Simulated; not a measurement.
# In4Ni2S8, a composed functional: a self-consistent calculation at fixed positions

Program: an electronic-structure code (development build), plane waves with its own PAW datasets. The cell is strained, with displaced atoms. It was generated, and needn't be a real material.

## Input

Lengths are in Å, energies in eV and positions fractional. Keys for the starting density, mixing and convergence are left out.

```yaml
crystal:
  lattice:
    - [-0.164731, 5.440234, 5.483691]
    - [5.432793, -0.029733, 5.348692]
    - [5.326599, 5.199042, 0.076461]
  atoms:
    - { symbol: In, position: [0.626278, 0.624341, 0.623666] }
    - { symbol: In, position: [0.118543, 0.632456, 0.626961] }
    - { symbol: In, position: [0.619102, 0.624245, 0.12246] }
    - { symbol: In, position: [0.629246, 0.125637, 0.625752] }
    - { symbol: Ni, position: [0.008093, 0.002092, 0.994203] }
    - { symbol: Ni, position: [0.250341, 0.247438, 0.244958] }
    - { symbol: S, position: [0.378133, 0.383366, 0.383495] }
    - { symbol: S, position: [0.400088, 0.864711, 0.868295] }
    - { symbol: S, position: [0.394326, 0.378951, 0.845539] }
    - { symbol: S, position: [0.868423, 0.402026, 0.864118] }
    - { symbol: S, position: [0.850763, 0.383695, 0.375776] }
    - { symbol: S, position: [0.86379, 0.869077, 0.864111] }
    - { symbol: S, position: [0.383638, 0.847499, 0.384817] }
    - { symbol: S, position: [0.865855, 0.861171, 0.413035] }
kpoints:
  mp_grid: { grid: [3, 3, 3], shift: [0.0, 0.0, 0.0] }
magnetization:
  spin_polarized: false
scf:
  occupations: { method: cold, width: 0.1031 }
  lower_state_search: "off"
hamiltonian:
  pseudopotentials: { kind: paw }
  xc: { exchange: { slater: 0.35, rpw86: 0.65 }, correlation: vwn5 }
basis:
  ecutwfc: 420
```

## Result

- Free energy: -41467.6915 eV per cell, -2961.9780 eV per atom (its zero depends on the PAW datasets)
- Energy extrapolated to zero smearing: -41467.6897 eV per cell
- Valence electrons: 136
- k-points at the start of the run: 14
- Spin: not polarised

Electrons near each atom are the smooth valence density's integral over a sphere (radii in Å: In 1.40, Ni 1.38, S 1.32). The spheres may overlap, only waves up to 11 Å⁻¹ are summed, and the values aren't ionic charges.

| Atom | Electrons |
|---|---|
| In 1 | 11.49 |
| In 2 | 11.49 |
| In 3 | 11.49 |
| In 4 | 11.50 |
| Ni 5 | 17.09 |
| Ni 6 | 17.14 |
| S 7 | 5.30 |
| S 8 | 5.35 |
| S 9 | 5.33 |
| S 10 | 5.34 |
| S 11 | 5.33 |
| S 12 | 5.35 |
| S 13 | 5.33 |
| S 14 | 5.36 |

Long-wave Fourier components of the smooth valence density, as its integral over the cell times exp(-iG·r), in electrons:

| h k l | d, Å | Re | Im |
|---|---|---|---|
| 1 0 0 | 6.433 | -1.23 | 0.97 |
| 0 1 0 | 6.220 | -0.82 | 1.36 |
| 1 1 1 | 6.178 | -2.15 | -1.92 |
| 0 0 1 | 6.059 | -0.72 | 2.28 |
| 0 1 1 | 5.457 | -0.74 | -0.26 |
| 1 1 0 | 5.375 | 0.58 | -1.31 |
| 1 0 1 | 5.327 | -1.85 | -0.67 |
| 1 -1 0 | 3.910 | 30.3 | -1.36 |
| 2 1 1 | 3.859 | 30.0 | -1.40 |
| 1 0 -1 | 3.847 | 30.2 | -2.58 |
| 1 2 1 | 3.811 | 30.0 | 0.65 |
| 1 1 2 | 3.720 | 29.9 | 0.32 |
| 0 1 -1 | 3.712 | 29.9 | -1.80 |
| 1 -1 -1 | 3.346 | 24.8 | 24.4 |

This state isn't known to be the ground state.
